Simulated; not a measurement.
# Y4Cr2S8, a composed functional +U: a self-consistent calculation at fixed positions

Program: an electronic-structure code (development build), plane waves with its own PAW datasets. The cell is a known structure type with other elements put in, at an estimated volume. It was generated, and needn't be a real material.

## Input

Lengths are in Å, energies in eV and positions fractional. Keys for the starting density, mixing and convergence are left out.

```yaml
crystal:
  lattice:
    - [-9.404277, 0.0, 0.0]
    - [0.0, -4.859552, 3.413705]
    - [0.0, 4.859552, 3.413705]
  atoms:
    - { symbol: "Y", position: [0.0, 0.20747, 0.20747] }
    - { symbol: "Y", position: [0.5, 0.20747, 0.20747] }
    - { symbol: "Y", position: [0.75, 0.47938, 0.85786] }
    - { symbol: "Y", position: [0.25, 0.85786, 0.47938] }
    - { symbol: Cr, position: [0.75, 0.90394, 0.45694] }
    - { symbol: Cr, position: [0.25, 0.45694, 0.90394] }
    - { symbol: S, position: [0.9438, 0.09856, 0.64564] }
    - { symbol: S, position: [0.0562, 0.64564, 0.09856] }
    - { symbol: S, position: [0.5562, 0.09856, 0.64564] }
    - { symbol: S, position: [0.4438, 0.64564, 0.09856] }
    - { symbol: S, position: [0.75, 0.5092, 0.3848] }
    - { symbol: S, position: [0.25, 0.3848, 0.5092] }
    - { symbol: S, position: [0.75, 0.9522, 0.0936] }
    - { symbol: S, position: [0.25, 0.0936, 0.9522] }
kpoints:
  mp_grid: { grid: [2, 3, 3], shift: [0.5, 0.0, 0.0] }
magnetization:
  spin_polarized: false
scf:
  occupations: { method: cold, width: 0.0812 }
  lower_state_search: "off"
hamiltonian:
  pseudopotentials: { kind: paw }
  xc:
    exchange: { pbe: { weight: 1.0, kappa: 1.292, mu: 0.2679 } }
    correlation: lda
  hubbard:
    projectors: all-electron-ortho-atomic
    sites: [{ species: Cr, l: d, u_eff: 6.92 }]
basis:
  ecutwfc: 420
```

## Result

- Free energy: -30027.0431 eV per cell, -2144.7888 eV per atom (its zero depends on the PAW datasets)
- Energy extrapolated to zero smearing: -30027.0431 eV per cell
- Valence electrons: 120
- k-points at the start of the run: 4
- Spin: not polarised

Electrons near each atom are the smooth valence density's integral over a sphere (radii in Å: Y 1.40, Cr 1.40, S 1.32). The spheres may overlap, only waves up to 11 Å⁻¹ are summed, and the values aren't ionic charges.

| Atom | Electrons |
|---|---|
| Y 1 | 8.72 |
| Y 2 | 8.72 |
| Y 3 | 8.70 |
| Y 4 | 8.70 |
| Cr 5 | 13.65 |
| Cr 6 | 13.65 |
| S 7 | 5.53 |
| S 8 | 5.53 |
| S 9 | 5.53 |
| S 10 | 5.53 |
| S 11 | 5.57 |
| S 12 | 5.57 |
| S 13 | 5.64 |
| S 14 | 5.64 |

Eigenvalues of the Hubbard occupation matrices (for one spin):

- Cr 5 3d: 0.14 0.15 0.15 0.97 0.98
- Cr 6 3d: 0.14 0.15 0.15 0.97 0.98

Long-wave Fourier components of the smooth valence density, as the integral over the cell of the density times exp(-iG·r), in electrons:

| h k l | d, Å | Re | Im |
|---|---|---|---|
| 0 0 1 | 5.587 | 1.89 | -9.20 |
| 0 1 0 | 5.587 | 1.89 | -9.20 |
| 0 1 -1 | 4.860 | -23.0 | 0.00 |
| 1 0 1 | 4.803 | 5.57 | -12.4 |
| 1 0 -1 | 4.803 | -5.57 | -12.4 |
| 1 1 0 | 4.803 | -5.57 | 12.4 |
| 1 -1 0 | 4.803 | 5.57 | 12.4 |
| 2 0 0 | 4.702 | -27.4 | 0.00 |
| 1 1 -1 | 4.317 | -1.57 | 0.00 |
| 1 -1 1 | 4.317 | 1.57 | 0.00 |
| 2 0 1 | 3.598 | 7.93 | -15.0 |
| 2 0 -1 | 3.598 | 7.93 | 15.0 |
| 2 1 0 | 3.598 | 7.93 | -15.0 |
| 2 -1 0 | 3.598 | 7.93 | 15.0 |

This state isn't known to be the ground state. Spin polarisation was switched off, and a magnetic state may lie much lower.
